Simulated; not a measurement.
# Y2Ge2K2S8, PBE: a self-consistent calculation at fixed positions

Program: an electronic-structure code (development build), plane waves with its own PAW datasets. The cell is strained, with displaced atoms. It was generated, and needn't be a real material.

## Input

Lengths are in Å, energies in eV and positions fractional. Keys for the starting density, mixing and convergence are left out.

```yaml
crystal:
  lattice:
    - [6.424787, -0.08712, 0.060066]
    - [-0.090007, 6.637685, -0.024103]
    - [-2.59342, 0.006489, 8.183746]
  atoms:
    - { symbol: "Y", position: [0.220034, 0.481128, 0.5577] }
    - { symbol: "Y", position: [0.744096, 0.997054, 0.423726] }
    - { symbol: Ge, position: [0.757974, 0.519654, 0.66857] }
    - { symbol: Ge, position: [0.246213, 0.028885, 0.339702] }
    - { symbol: K, position: [0.252023, 0.51542, 0.060329] }
    - { symbol: K, position: [0.758854, 0.984944, 0.927509] }
    - { symbol: S, position: [0.585129, 0.536359, 0.819429] }
    - { symbol: S, position: [0.40021, 0.959969, 0.145733] }
    - { symbol: S, position: [0.988559, 0.747188, 0.696406] }
    - { symbol: S, position: [0.962066, 0.256508, 0.263657] }
    - { symbol: S, position: [0.995062, 0.215359, 0.729005] }
    - { symbol: S, position: [0.999262, 0.78626, 0.308823] }
    - { symbol: S, position: [0.558976, 0.571289, 0.433064] }
    - { symbol: S, position: [0.451347, 0.097163, 0.592833] }
kpoints:
  mp_grid: { grid: [3, 3, 3], shift: [0.0, 0.5, 0.5] }
magnetization:
  spin_polarized: false
scf:
  occupations: { method: fermi_dirac }
  lower_state_search: "off"
hamiltonian:
  pseudopotentials: { kind: paw }
  xc: pbe
basis:
  ecutwfc: 420
```

## Result

- Free energy: -26594.5393 eV per cell, -1899.6100 eV per atom (its zero depends on the PAW datasets)
- Energy extrapolated to zero smearing: -26594.5393 eV per cell
- Valence electrons: 116
- k-points at the start of the run: 14
- Spin: not polarised

Electrons near each atom are the smooth valence density's integral over a sphere (radii in Å: Y 1.40, Ge 1.40, K 1.40, S 1.32). The spheres may overlap, only waves up to 11 Å⁻¹ are summed, and the values aren't ionic charges.

| Atom | Electrons |
|---|---|
| Y 1 | 8.75 |
| Y 2 | 8.84 |
| Ge 3 | 14.03 |
| Ge 4 | 13.37 |
| K 5 | 7.81 |
| K 6 | 7.85 |
| S 7 | 5.68 |
| S 8 | 5.35 |
| S 9 | 5.57 |
| S 10 | 5.33 |
| S 11 | 5.27 |
| S 12 | 5.47 |
| S 13 | 5.53 |
| S 14 | 5.37 |

Long-wave Fourier components of the smooth valence density, as the integral over the cell of the density times exp(-iG·r), in electrons:

| h k l | d, Å | Re | Im |
|---|---|---|---|
| 0 0 1 | 8.207 | -25.0 | 1.35 |
| 0 1 0 | 6.636 | 1.49 | 1.56 |
| 1 0 0 | 6.141 | 4.73 | 1.82 |
| 1 0 -1 | 5.800 | 20.5 | -0.75 |
| 0 1 -1 | 5.178 | 1.40 | 26.6 |
| 0 1 1 | 5.143 | -0.08 | -23.1 |
| 1 -1 0 | 4.571 | 5.66 | -0.51 |
| 1 1 0 | 4.446 | -4.28 | -2.87 |
| 1 -1 -1 | 4.414 | -6.30 | 8.79 |
| 1 0 1 | 4.344 | -22.4 | -0.58 |
| 1 1 -1 | 4.321 | 5.94 | 7.68 |
| 0 0 2 | 4.104 | -6.05 | 0.62 |
| 1 0 -2 | 3.996 | -7.90 | -4.32 |
| 1 -1 1 | 3.674 | -0.69 | 15.7 |

This state isn't known to be the ground state.
